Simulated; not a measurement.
# Ce4Cl2N7C2, PBE: a self-consistent calculation at fixed positions

Program: an electronic-structure code (development build), plane waves with its own PAW datasets. The cell is a crystal's, with a point defect. It was generated, and needn't be a real material.

## Input

Lengths are in Å, energies in eV and positions fractional. Keys for the starting density, mixing and convergence are left out.

```yaml
crystal:
  lattice:
    - [6.698979, 4.755579, -0.108188]
    - [6.704329, -4.763069, 0.241812]
    - [-0.039469, 0.144759, -3.933348]
  atoms:
    - { symbol: Ce, position: [0.361748, 0.367801, 0.997446] }
    - { symbol: Ce, position: [0.6404, 0.641861, 0.007471] }
    - { symbol: Ce, position: [0.208893, 0.802047, 0.495754] }
    - { symbol: Ce, position: [0.789376, 0.199993, 0.480406] }
    - { symbol: Cl, position: [0.124176, 0.119581, 0.98963] }
    - { symbol: Cl, position: [0.885939, 0.87797, 0.984456] }
    - { symbol: "N", position: [0.342748, 0.664219, 0.018356] }
    - { symbol: "N", position: [0.654189, 0.350792, 0.006988] }
    - { symbol: "N", position: [0.493951, 0.149545, 0.504827] }
    - { symbol: "N", position: [0.505679, 0.848482, 0.503483] }
    - { symbol: "N", position: [0.155308, 0.496984, 0.496609] }
    - { symbol: "N", position: [0.843246, 0.510967, 0.494363] }
    - { symbol: C, position: [0.504895, 0.995997, 0.50443] }
    - { symbol: C, position: [0.004457, 0.497588, 0.48811] }
    - { symbol: "N", position: [0.799395, 0.864004, 0.460233] }
kpoints:
  mp_grid: { grid: [3, 3, 5], shift: [0.0, 0.0, 0.0] }
magnetization:
  spin_polarized: false
scf:
  occupations: { method: fermi_dirac }
  lower_state_search: "off"
hamiltonian:
  pseudopotentials: { kind: paw }
  xc: pbe
basis:
  ecutwfc: 420
```

## Result

- Free energy: -31663.8674 eV per cell, -2110.9245 eV per atom (its zero depends on the PAW datasets)
- Energy extrapolated to zero smearing: -31663.4075 eV per cell
- Valence electrons: 105
- k-points at the start of the run: 23
- Spin: not polarised

Electrons near each atom are the smooth valence density's integral over a sphere (radii in Å: Ce 1.40, Cl 1.28, N 1.02, C 1.06). The spheres may overlap, only waves up to 11 Å⁻¹ are summed, and the values aren't ionic charges.

| Atom | Electrons |
|---|---|
| Ce 1 | 9.35 |
| Ce 2 | 9.34 |
| Ce 3 | 9.38 |
| Ce 4 | 9.32 |
| Cl 5 | 6.22 |
| Cl 6 | 6.28 |
| N 7 | 4.85 |
| N 8 | 4.82 |
| N 9 | 5.33 |
| N 10 | 5.40 |
| N 11 | 5.31 |
| N 12 | 5.20 |
| C 13 | 5.27 |
| C 14 | 4.98 |
| N 15 | 4.54 |

Long-wave Fourier components of the smooth valence density, as its integral over the cell times exp(-iG·r), in electrons:

| h k l | d, Å | Re | Im |
|---|---|---|---|
| 0 1 0 | 7.750 | -3.83 | 4.59 |
| 1 0 0 | 7.750 | -6.87 | 4.36 |
| 1 1 0 | 6.701 | 5.65 | 3.86 |
| 1 -1 0 | 4.750 | -1.81 | 1.46 |
| 1 2 0 | 4.043 | 9.41 | 0.14 |
| 2 1 0 | 4.042 | 7.41 | -1.00 |
| 0 0 1 | 3.925 | -7.91 | -2.24 |
| 0 2 0 | 3.875 | -4.89 | 4.20 |
| 2 0 0 | 3.875 | -9.14 | 1.80 |
| 0 1 -1 | 3.607 | -9.66 | -3.42 |
| 1 0 1 | 3.572 | -4.91 | -3.93 |
| 1 0 -1 | 3.435 | -7.46 | -3.68 |
| 1 1 -1 | 3.417 | 11.2 | -2.83 |
| 0 1 1 | 3.405 | -7.75 | -1.97 |

This state isn't known to be the ground state.
